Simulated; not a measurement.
# Au2Sc2Ga4, a composed functional: a self-consistent calculation at fixed positions

Program: an electronic-structure code (development build), plane waves with its own PAW datasets. The cell is a known structure type with other elements put in, at an estimated volume. It was generated, and needn't be a real material.

## Input

Lengths are in Å, energies in eV and positions fractional. Keys for the starting density, mixing and convergence are left out.

```yaml
crystal:
  lattice:
    - [1.77235, 3.069798, 0.0]
    - [-1.77235, 3.069798, 0.0]
    - [0.0, 0.0, 13.580482]
  atoms:
    - { symbol: Au, position: [0.3333, 0.3334, 0.25] }
    - { symbol: Au, position: [0.6666, 0.6667, 0.75] }
    - { symbol: Sc, position: [0.0, 0.0, 0.0] }
    - { symbol: Sc, position: [0.0, 0.0, 0.5] }
    - { symbol: Ga, position: [0.3333, 0.3334, 0.0818] }
    - { symbol: Ga, position: [0.6666, 0.6667, 0.5818] }
    - { symbol: Ga, position: [0.3333, 0.3334, 0.4182] }
    - { symbol: Ga, position: [0.6667, 0.6667, 0.9182] }
kpoints:
  mp_grid: { grid: [6, 6, 2], shift: [0.0, 0.0, 0.0] }
magnetization:
  spin_polarized: false
scf:
  occupations: { method: fermi_dirac }
  lower_state_search: "off"
hamiltonian:
  pseudopotentials: { kind: paw }
  xc: { exchange: r2scan, correlation: pbe }
basis:
  ecutwfc: 500
```

## Result

- Free energy: -45752.6620 eV per cell, -5719.0827 eV per atom (its zero depends on the PAW datasets)
- Energy extrapolated to zero smearing: -45752.5624 eV per cell
- Valence electrons: 112
- k-points at the start of the run: 40
- Spin: not polarised

Electrons near each atom are the smooth valence density's integral over a sphere (radii in Å: Au 1.40, Sc 1.40, Ga 1.40). The spheres may overlap, only waves up to 11 Å⁻¹ are summed, and the values aren't ionic charges.

| Atom | Electrons |
|---|---|
| Au 1 | 17.99 |
| Au 2 | 17.99 |
| Sc 3 | 10.49 |
| Sc 4 | 10.49 |
| Ga 5 | 12.69 |
| Ga 6 | 12.69 |
| Ga 7 | 12.69 |
| Ga 8 | 12.69 |

Long-wave Fourier components of the smooth valence density, as its integral over the cell times exp(-iG·r), in electrons:

| h k l | d, Å | Re | Im |
|---|---|---|---|
| 0 0 2 | 6.790 | 9.64 | 0.00 |
| 0 0 4 | 3.395 | 22.5 | 0.00 |
| 0 1 0 | 3.070 | -17.5 | 0.01 |
| 1 0 0 | 3.070 | -17.5 | -0.01 |
| 1 1 0 | 3.070 | -17.5 | 0.00 |
| 0 1 1 | 2.994 | -35.7 | 0.01 |
| 0 1 -1 | 2.994 | 35.7 | -0.01 |
| 1 0 1 | 2.994 | -35.7 | -0.01 |
| 1 0 -1 | 2.994 | 35.7 | 0.01 |
| 1 1 1 | 2.994 | 35.7 | 0.00 |
| 1 1 -1 | 2.994 | -35.7 | 0.00 |
| 0 1 2 | 2.797 | 13.9 | 0.00 |
| 0 1 -2 | 2.797 | 13.9 | 0.00 |
| 1 0 2 | 2.797 | 13.9 | 0.01 |

This state isn't known to be the ground state.
